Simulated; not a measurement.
# S4CuAl2, r2SCAN: a self-consistent calculation at fixed positions

Program: an electronic-structure code (development build), plane waves with its own PAW datasets. The cell is a known structure type with other elements put in, at an estimated volume. It was generated, and needn't be a real material.

## Input

Lengths are in Å, energies in eV and positions fractional. Keys for the starting density, mixing and convergence are left out.

```yaml
crystal:
  lattice:
    - [0.0, 5.479506, 0.0]
    - [5.479506, 0.0, 0.0]
    - [2.739753, 2.739753, -5.081641]
  atoms:
    - { symbol: S, position: [0.37, 0.38, 0.74] }
    - { symbol: S, position: [0.62, 0.11, 0.26] }
    - { symbol: S, position: [0.89, 0.88, 0.74] }
    - { symbol: S, position: [0.12, 0.63, 0.26] }
    - { symbol: Cu, position: [0.5, 0.5, 0.0] }
    - { symbol: Al, position: [0.75, 0.25, 0.5] }
    - { symbol: Al, position: [0.0, 0.0, 0.0] }
kpoints:
  mp_grid: { grid: [4, 4, 4], shift: [0.0, 0.0, 0.5] }
magnetization:
  spin_polarized: false
scf:
  occupations: { method: fermi_dirac }
  lower_state_search: "off"
hamiltonian:
  pseudopotentials: { kind: paw }
  xc: r2scan
basis:
  ecutwfc: 500
```

## Result

- Free energy: -11341.5629 eV per cell, -1620.2233 eV per atom (its zero depends on the PAW datasets)
- Energy extrapolated to zero smearing: -11341.4654 eV per cell
- Valence electrons: 49
- k-points at the start of the run: 12
- Spin: not polarised

Electrons near each atom are the smooth valence density's integral over a sphere (radii in Å: S 1.32, Cu 1.40, Al 1.40). The spheres may overlap, only waves up to 11 Å⁻¹ are summed, and the values aren't ionic charges.

| Atom | Electrons |
|---|---|
| S 1 | 5.39 |
| S 2 | 5.39 |
| S 3 | 5.39 |
| S 4 | 5.39 |
| Cu 5 | 18.45 |
| Al 6 | 2.27 |
| Al 7 | 2.27 |

Long-wave Fourier components of the smooth valence density, as its integral over the cell times exp(-iG·r), in electrons:

| h k l | d, Å | Re | Im |
|---|---|---|---|
| 0 0 1 | 5.082 | 15.9 | 0.00 |
| 0 1 0 | 4.823 | -15.0 | -0.99 |
| 0 1 1 | 4.823 | -15.0 | 0.99 |
| 1 0 0 | 4.823 | -15.0 | 0.99 |
| 1 0 1 | 4.823 | -15.0 | -0.99 |
| 1 1 1 | 3.875 | 15.8 | 0.00 |
| 1 -1 0 | 3.875 | 15.8 | 0.00 |
| 1 1 0 | 3.081 | 15.7 | 11.1 |
| 1 1 2 | 3.081 | 15.7 | -11.1 |
| 1 -1 1 | 3.081 | 15.7 | 11.1 |
| 1 -1 -1 | 3.081 | 15.7 | -11.1 |
| 0 1 -1 | 2.881 | -14.2 | 0.43 |
| 1 0 -1 | 2.881 | -14.2 | -0.43 |
| 0 1 2 | 2.881 | -14.2 | -0.43 |

This state isn't known to be the ground state.
